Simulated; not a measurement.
# Ni4Ce2Si4, PBE: a self-consistent calculation at fixed positions

Program: an electronic-structure code (development build), plane waves with its own PAW datasets. The cell is a slab in vacuum. It was generated, and needn't be a real material.

## Input

Lengths are in Å, energies in eV and positions fractional. Keys for the starting density, mixing and convergence are left out.

```yaml
crystal:
  lattice:
    - [4.097891, 0.0, 0.0]
    - [-0.000783, -4.102385, 0.0]
    - [0.0, 0.0, 18.287656]
  atoms:
    - { symbol: Ni, position: [0.443959, 0.908887, 0.093705] }
    - { symbol: Ni, position: [0.977739, 0.464488, 0.360381] }
    - { symbol: Ni, position: [0.961143, 0.486677, 0.097063] }
    - { symbol: Ni, position: [0.410279, 0.903325, 0.368286] }
    - { symbol: Ce, position: [0.446708, 0.47351, 0.242428] }
    - { symbol: Ce, position: [0.921072, 0.982491, 0.502795] }
    - { symbol: Si, position: [0.443256, 0.494458, 0.04053] }
    - { symbol: Si, position: [0.906983, 0.892473, 0.308042] }
    - { symbol: Si, position: [0.984643, 0.930136, 0.156431] }
    - { symbol: Si, position: [0.421837, 0.388124, 0.424134] }
kpoints:
  mp_grid: { grid: [5, 5, 1], shift: [0.5, 0.0, 0.0] }
magnetization:
  spin_polarized: false
scf:
  occupations: { method: fermi_dirac }
  lower_state_search: "off"
hamiltonian:
  pseudopotentials: { kind: paw }
  xc: pbe
basis:
  ecutwfc: 420
```

## Result

- Free energy: -39055.5986 eV per cell, -3905.5599 eV per atom (its zero depends on the PAW datasets)
- Energy extrapolated to zero smearing: -39055.2858 eV per cell
- Valence electrons: 112
- k-points at the start of the run: 13
- Spin: not polarised

Electrons near each atom are the smooth valence density's integral over a sphere (radii in Å: Ni 1.38, Ce 1.40, Si 1.40). The spheres may overlap, only waves up to 11 Å⁻¹ are summed, and the values aren't ionic charges.

| Atom | Electrons |
|---|---|
| Ni 1 | 18.03 |
| Ni 2 | 18.14 |
| Ni 3 | 17.93 |
| Ni 4 | 18.05 |
| Ce 5 | 9.34 |
| Ce 6 | 9.29 |
| Si 7 | 3.73 |
| Si 8 | 3.90 |
| Si 9 | 3.66 |
| Si 10 | 3.63 |

Long-wave Fourier components of the smooth valence density, as its integral over the cell times exp(-iG·r), in electrons:

| h k l | d, Å | Re | Im |
|---|---|---|---|
| 0 0 1 | 18.288 | -3.98 | -68.1 |
| 0 0 2 | 9.144 | 9.20 | 1.11 |
| 0 0 3 | 6.096 | 11.1 | -45.6 |
| 0 0 4 | 4.572 | -39.2 | -29.1 |
| 0 1 0 | 4.102 | -5.00 | 12.8 |
| 1 0 0 | 4.098 | 2.20 | -7.09 |
| 0 1 1 | 4.003 | 0.27 | 11.3 |
| 0 1 -1 | 4.003 | -15.5 | -6.27 |
| 1 0 1 | 3.999 | -13.3 | 1.32 |
| 1 0 -1 | 3.999 | 0.45 | -2.34 |
| 0 1 2 | 3.743 | 11.6 | 2.36 |
| 0 1 -2 | 3.743 | 7.88 | 2.33 |
| 1 0 2 | 3.740 | 9.46 | 3.41 |
| 1 0 -2 | 3.740 | 0.95 | 2.05 |

This state isn't known to be the ground state.
